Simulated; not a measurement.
# WLi, PBE0: a self-consistent calculation at fixed positions

Program: an electronic-structure code (development build), plane waves with its own PAW datasets. The cell is a known structure type with other elements put in, at an estimated volume. It was generated, and needn't be a real material.

## Input

Lengths are in Å, energies in eV and positions fractional. Keys for the starting density, mixing and convergence are left out.

```yaml
crystal:
  lattice:
    - [1.52565922, 2.64251702, 0.0]
    - [-1.52565922, 2.64251702, 0.0]
    - [0.0, 0.0, 2.98002257]
  atoms:
    - { symbol: W, position: [0.0, 0.0, 0.0], spin: 1.0 }
    - { symbol: Li, position: [0.66667, 0.66666, 0.5], spin: 0.0 }
kpoints:
  mp_grid: { grid: [7, 7, 6], shift: [0, 0, 0] }
magnetization:
  spin_polarized: true
scf:
  occupations: { method: fermi_dirac, width: 0.0364 }
hamiltonian:
  pseudopotentials: { kind: paw }
  xc: pbe0
basis:
  ecutwfc: 420
```

## Result

- Free energy: -10583.5114 eV per cell, -5291.7557 eV per atom (its zero depends on the PAW datasets)
- Energy extrapolated to zero smearing: -10583.5112 eV per cell
- Valence electrons: 17
- k-points at the start of the run: 32
- Spin: collinear
- Total spin moment of the cell: about 1.3 μB

Electrons near each atom are the smooth valence density's integral over a sphere (radii in Å: W 1.40, Li 1.40). The spheres may overlap, only waves up to 11 Å⁻¹ are summed, and the values aren't ionic charges. The spin moments are the program's own, from other spheres that don't overlap.

| Atom | Electrons | Spin moment, μB |
|---|---|---|
| W 1 | 12.48 | 0.65 |
| Li 2 | 4.62 | 0.14 |

Long-wave Fourier components of the smooth valence density, as its integral over the cell times exp(-iG·r), in electrons:

| h k l | d, Å | Re | Im |
|---|---|---|---|
| 0 0 1 | 2.980 | 5.35 | 0.00 |
| 1 1 0 | 2.643 | 5.28 | -1.53 |
| 0 1 0 | 2.643 | 5.28 | 1.53 |
| 1 0 0 | 2.643 | 5.28 | 1.53 |
| 0 1 1 | 1.977 | 4.47 | -1.22 |
| 0 1 -1 | 1.977 | 4.47 | -1.22 |
| 1 0 1 | 1.977 | 4.47 | -1.22 |
| 1 0 -1 | 1.977 | 4.47 | -1.22 |
| 1 1 1 | 1.977 | 4.47 | 1.22 |
| 1 1 -1 | 1.977 | 4.47 | 1.22 |
| 1 2 0 | 1.526 | 3.28 | 0.00 |
| 1 -1 0 | 1.526 | 3.28 | 0.00 |
| 2 1 0 | 1.526 | 3.28 | 0.00 |
| 0 0 2 | 1.490 | 3.14 | 0.00 |

This state isn't known to be the ground state.
